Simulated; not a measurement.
# GaRe3, a composed functional: a self-consistent calculation at fixed positions

Program: an electronic-structure code (development build), plane waves with its own PAW datasets. The cell is a slab in vacuum. It was generated, and needn't be a real material.

## Input

Lengths are in Å, energies in eV and positions fractional. Keys for the starting density, mixing and convergence are left out.

```yaml
crystal:
  lattice:
    - [5.488034, 0.0, 0.0]
    - [2.894659, -4.857466, 0.0]
    - [0.0, 0.0, 17.45286583]
  atoms:
    - { symbol: Ga, position: [0.884706, 0.828066, 0.49119164] }
    - { symbol: Re, position: [0.314598, 0.75871, 0.51297397] }
    - { symbol: Re, position: [0.858411, 0.35205, 0.48702603] }
    - { symbol: Re, position: [0.338192, 0.324507, 0.49818309] }
kpoints:
  mp_grid: { grid: [4, 4, 1], shift: [0.0, 0.0, 0.0] }
magnetization:
  spin_polarized: false
scf:
  occupations: { method: fermi_dirac }
  lower_state_search: "off"
hamiltonian:
  pseudopotentials: { kind: paw }
  xc: { exchange: r2scan, correlation: pbe }
efield:
  axis: 3
  dipole_correction: true
basis:
  ecutwfc: 500
```

## Result

- Free energy: -36413.6369 eV per cell, -9103.4092 eV per atom (its zero depends on the PAW datasets)
- Energy extrapolated to zero smearing: -36413.5360 eV per cell
- Valence electrons: 58
- k-points at the start of the run: 10
- Spin: not polarised

Electrons near each atom are the smooth valence density's integral over a sphere (radii in Å: Ga 1.40, Re 1.40). The spheres may overlap, only waves up to 11 Å⁻¹ are summed, and the values aren't ionic charges.

| Atom | Electrons |
|---|---|
| Ga 1 | 12.35 |
| Re 2 | 13.61 |
| Re 3 | 13.30 |
| Re 4 | 13.47 |

Long-wave Fourier components of the smooth valence density, as its integral over the cell times exp(-iG·r), in electrons:

| h k l | d, Å | Re | Im |
|---|---|---|---|
| 0 0 1 | 17.453 | -56.8 | -0.87 |
| 0 0 2 | 8.726 | 53.3 | 1.67 |
| 0 0 3 | 5.818 | -48.3 | -2.34 |
| 0 1 0 | 4.857 | -6.59 | 1.63 |
| 1 1 0 | 4.841 | 4.75 | 4.25 |
| 1 0 0 | 4.714 | 4.98 | -4.24 |
| 0 1 1 | 4.680 | 5.25 | -1.34 |
| 0 1 -1 | 4.680 | 7.58 | -1.99 |
| 1 1 1 | 4.665 | -4.42 | -3.50 |
| 1 1 -1 | 4.665 | -4.82 | -5.06 |
| 1 0 1 | 4.551 | -3.19 | 2.86 |
| 1 0 -1 | 4.551 | -6.67 | 5.36 |
| 0 0 4 | 4.363 | 42.4 | 2.86 |
| 0 1 2 | 4.244 | -3.72 | 1.15 |

This state isn't known to be the ground state.
